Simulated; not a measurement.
# Zr4Bi2Ge, BLYP with spin-orbit coupling: a self-consistent calculation at fixed positions

Program: an electronic-structure code (development build), plane waves with its own PAW datasets. The cell is a known structure type with other elements put in, at an estimated volume. It was generated, and needn't be a real material.

## Input

Lengths are in Å, energies in eV and positions fractional. Keys for the starting density, mixing and convergence are left out.

```yaml
crystal:
  lattice:
    - [3.767505, 0.0, 0.0]
    - [-1.883752, 3.262756, 0.0]
    - [-1.883752, 1.087585, 11.502042]
  atoms:
    - { symbol: Zr, position: [0.289, 0.711, 0.867] }
    - { symbol: Zr, position: [0.711, 0.289, 0.133] }
    - { symbol: Bi, position: [0.425, 0.575, 0.275] }
    - { symbol: Bi, position: [0.575, 0.425, 0.725] }
    - { symbol: Ge, position: [0.0, 0.0, 0.0] }
    - { symbol: Zr, position: [0.136, 0.864, 0.408] }
    - { symbol: Zr, position: [0.864, 0.136, 0.592] }
kpoints:
  mp_grid: { grid: [6, 6, 2], shift: [0.5, 0.5, 0.0] }
magnetization:
  noncollinear: true
  spin_orbit: true
scf:
  occupations: { method: fermi_dirac }
hamiltonian:
  pseudopotentials: { kind: paw_fr }
  xc: blyp
basis:
  ecutwfc: 420
```

## Result

- Free energy: -46027.4780 eV per cell, -6575.3540 eV per atom (its zero depends on the PAW datasets)
- Energy extrapolated to zero smearing: -46027.4277 eV per cell
- Valence electrons: 92
- k-points at the start of the run: 24
- Spin: spinor wavefunctions, with every site's spin moment under 0.01 μB

Electrons near each atom are the smooth valence density's integral over a sphere (radii in Å: Zr 1.40, Bi 1.40, Ge 1.40). The spheres may overlap, only waves up to 11 Å⁻¹ are summed, and the values aren't ionic charges.

| Atom | Electrons |
|---|---|
| Zr 1 | 10.36 |
| Zr 2 | 10.36 |
| Bi 3 | 13.60 |
| Bi 4 | 13.60 |
| Ge 5 | 13.51 |
| Zr 6 | 10.39 |
| Zr 7 | 10.39 |

Long-wave Fourier components of the smooth valence density, as its integral over the cell times exp(-iG·r), in electrons:

| h k l | d, Å | Re | Im |
|---|---|---|---|
| 0 0 1 | 11.502 | 5.31 | 0.00 |
| 0 0 2 | 5.751 | -5.03 | 0.00 |
| 0 0 3 | 3.834 | 10.3 | 0.00 |
| 0 1 0 | 3.248 | 0.23 | 0.00 |
| 1 0 0 | 3.248 | 0.23 | 0.00 |
| 1 -1 -1 | 3.248 | 0.23 | 0.00 |
| 1 -1 0 | 3.206 | 7.06 | 0.00 |
| 1 0 -1 | 3.206 | 7.06 | 0.00 |
| 0 1 1 | 3.206 | 7.06 | 0.00 |
| 1 0 1 | 3.052 | -0.09 | 0.00 |
| 1 -1 -2 | 3.052 | -0.09 | 0.00 |
| 0 1 -1 | 3.052 | -0.09 | 0.00 |
| 0 1 2 | 2.950 | 4.79 | 0.00 |
| 1 0 -2 | 2.950 | 4.79 | 0.00 |

This state isn't known to be the ground state.
